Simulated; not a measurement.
# Cu6F2, LDA: a self-consistent calculation at fixed positions

Program: an electronic-structure code (development build), plane waves with its own PAW datasets. The cell is a known structure type with other elements put in, then strained and with its atoms displaced. It was generated, and needn't be a real material.

## Input

Lengths are in Å, energies in eV and positions fractional. Keys for the starting density, mixing and convergence are left out.

```yaml
crystal:
  lattice:
    - [3.909346, -0.044977, 0.001252]
    - [-1.993624, 3.443376, 0.048314]
    - [0.002199, 0.09924, 6.692878]
  atoms:
    - { symbol: Cu, position: [0.985117, 0.988777, 0.204941] }
    - { symbol: Cu, position: [0.004588, 0.002479, 0.795615] }
    - { symbol: F, position: [0.338497, 0.666956, 0.285746] }
    - { symbol: F, position: [0.674935, 0.344059, 0.712866] }
    - { symbol: Cu, position: [0.348222, 0.680464, 0.58376] }
    - { symbol: Cu, position: [0.661079, 0.333899, 0.428259] }
    - { symbol: Cu, position: [0.326867, 0.660199, 0.960421] }
    - { symbol: Cu, position: [0.657762, 0.325974, 0.043232] }
kpoints:
  mp_grid: { grid: [5, 5, 3], shift: [0.5, 0.5, 0.5] }
magnetization:
  spin_polarized: true
  magnetic_field: 5.77
scf:
  occupations: { method: fermi_dirac }
hamiltonian:
  pseudopotentials: { kind: paw }
  xc: lda
basis:
  ecutwfc: 420
```

## Result

- Free energy: -40916.4169 eV per cell, -5114.5521 eV per atom (its zero depends on the PAW datasets)
- Energy extrapolated to zero smearing: -40916.3935 eV per cell
- Valence electrons: 128
- k-points at the start of the run: 38
- Spin: collinear, with every site's spin moment under 0.01 μB

Electrons near each atom are the smooth valence density's integral over a sphere (radii in Å: Cu 1.40, F 0.96). The spheres may overlap, only waves up to 11 Å⁻¹ are summed, and the values aren't ionic charges.

| Atom | Electrons |
|---|---|
| Cu 1 | 18.47 |
| Cu 2 | 18.49 |
| F 3 | 6.65 |
| F 4 | 6.66 |
| Cu 5 | 18.65 |
| Cu 6 | 18.71 |
| Cu 7 | 18.82 |
| Cu 8 | 18.81 |

Long-wave Fourier components of the smooth valence density, as its integral over the cell times exp(-iG·r), in electrons:

| h k l | d, Å | Re | Im |
|---|---|---|---|
| 0 0 1 | 6.691 | 10.1 | 0.76 |
| 1 -1 0 | 3.427 | -4.73 | -0.11 |
| 0 1 0 | 3.419 | -4.82 | 1.03 |
| 1 0 0 | 3.360 | -7.47 | 0.96 |
| 0 0 2 | 3.345 | 7.68 | -1.88 |
| 0 1 1 | 3.081 | -1.18 | -0.71 |
| 1 -1 -1 | 3.067 | 16.8 | 1.34 |
| 1 -1 1 | 3.034 | -1.08 | 0.12 |
| 1 0 1 | 3.022 | 19.9 | -1.41 |
| 0 1 -1 | 3.009 | 16.0 | -0.10 |
| 1 0 -1 | 2.985 | -1.02 | -1.46 |
| 0 1 2 | 2.427 | -30.4 | -2.50 |
| 1 -1 -2 | 2.410 | -40.0 | -2.67 |
| 1 0 2 | 2.389 | -39.0 | 1.84 |

This state isn't known to be the ground state.
